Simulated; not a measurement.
# Si4Dy2, PBE: a self-consistent calculation at fixed positions

Program: an electronic-structure code (development build), plane waves with its own PAW datasets. The cell matches entry 4343677 of the Crystallography Open Database, at 1.045 times its volume per atom.

## Input

Lengths are in Å, energies in eV and positions fractional. Keys for the starting density, mixing and convergence are left out.

```yaml
crystal:
  lattice:
    - [1.94329103, 3.36588153, 0.0]
    - [5.82987308, -3.36588153, 0.0]
    - [0.0, 0.0, 4.18086633]
  atoms:
    - { symbol: Si, position: [0.0, 0.3333, 0.5] }
    - { symbol: Si, position: [0.5, 0.8333, 0.5] }
    - { symbol: Si, position: [0.49995, 0.16665, 0.5] }
    - { symbol: Si, position: [0.99995, 0.66665, 0.5] }
    - { symbol: Dy, position: [0.0, 0.0, 0.0], spin: 5.0 }
    - { symbol: Dy, position: [0.5, 0.5, 0.0], spin: 5.0 }
kpoints:
  mp_grid: { grid: [5, 3, 4], shift: [0.0, 0.5, 0.0] }
magnetization:
  spin_polarized: true
scf:
  occupations: { method: fermi_dirac }
hamiltonian:
  pseudopotentials: { kind: paw }
  xc: pbe
basis:
  ecutwfc: 420
```

## Result

- Free energy: -23757.1470 eV per cell, -3959.5245 eV per atom (its zero depends on the PAW datasets)
- Energy extrapolated to zero smearing: -23757.0043 eV per cell
- Valence electrons: 56
- k-points at the start of the run: 31 (the crystal's symmetry wasn't imposed)
- Spin: collinear
- Total spin moment of the cell: about 8.9 μB

Electrons near each atom are the smooth valence density's integral over a sphere (radii in Å: Si 1.40, Dy 1.40). The spheres may overlap, only waves up to 11 Å⁻¹ are summed, and the values aren't ionic charges. The spin moments are the program's own, from other spheres that don't overlap.

| Atom | Electrons | Spin moment, μB |
|---|---|---|
| Si 1 | 3.85 | -0.02 |
| Si 2 | 3.85 | -0.02 |
| Si 3 | 3.85 | -0.02 |
| Si 4 | 3.85 | -0.02 |
| Dy 5 | 17.90 | 4.59 |
| Dy 6 | 17.90 | 4.60 |

Long-wave Fourier components of the smooth valence density, as the integral over the cell of the density times exp(-iG·r), in electrons:

| h k l | d, Å | Re | Im |
|---|---|---|---|
| 0 0 1 | 4.181 | 22.2 | 0.00 |
| 1 -1 0 | 3.366 | 24.3 | 0.00 |
| 1 1 0 | 3.366 | 24.3 | 0.00 |
| 0 2 0 | 3.366 | 24.2 | 0.00 |
| 1 -1 1 | 2.622 | 24.0 | 0.00 |
| 1 -1 -1 | 2.622 | 24.0 | 0.00 |
| 1 1 1 | 2.622 | 24.0 | 0.00 |
| 1 1 -1 | 2.622 | 24.0 | 0.00 |
| 0 2 1 | 2.622 | 24.0 | 0.00 |
| 0 2 -1 | 2.622 | 24.0 | 0.00 |
| 0 0 2 | 2.090 | 18.5 | 0.00 |
| 2 0 0 | 1.943 | 16.5 | 0.00 |
| 1 -3 0 | 1.943 | 16.4 | 0.00 |
| 1 3 0 | 1.943 | 16.4 | 0.00 |

This state isn't known to be the ground state. An open f shell has many self-consistent states, and a run often ends in a higher one.
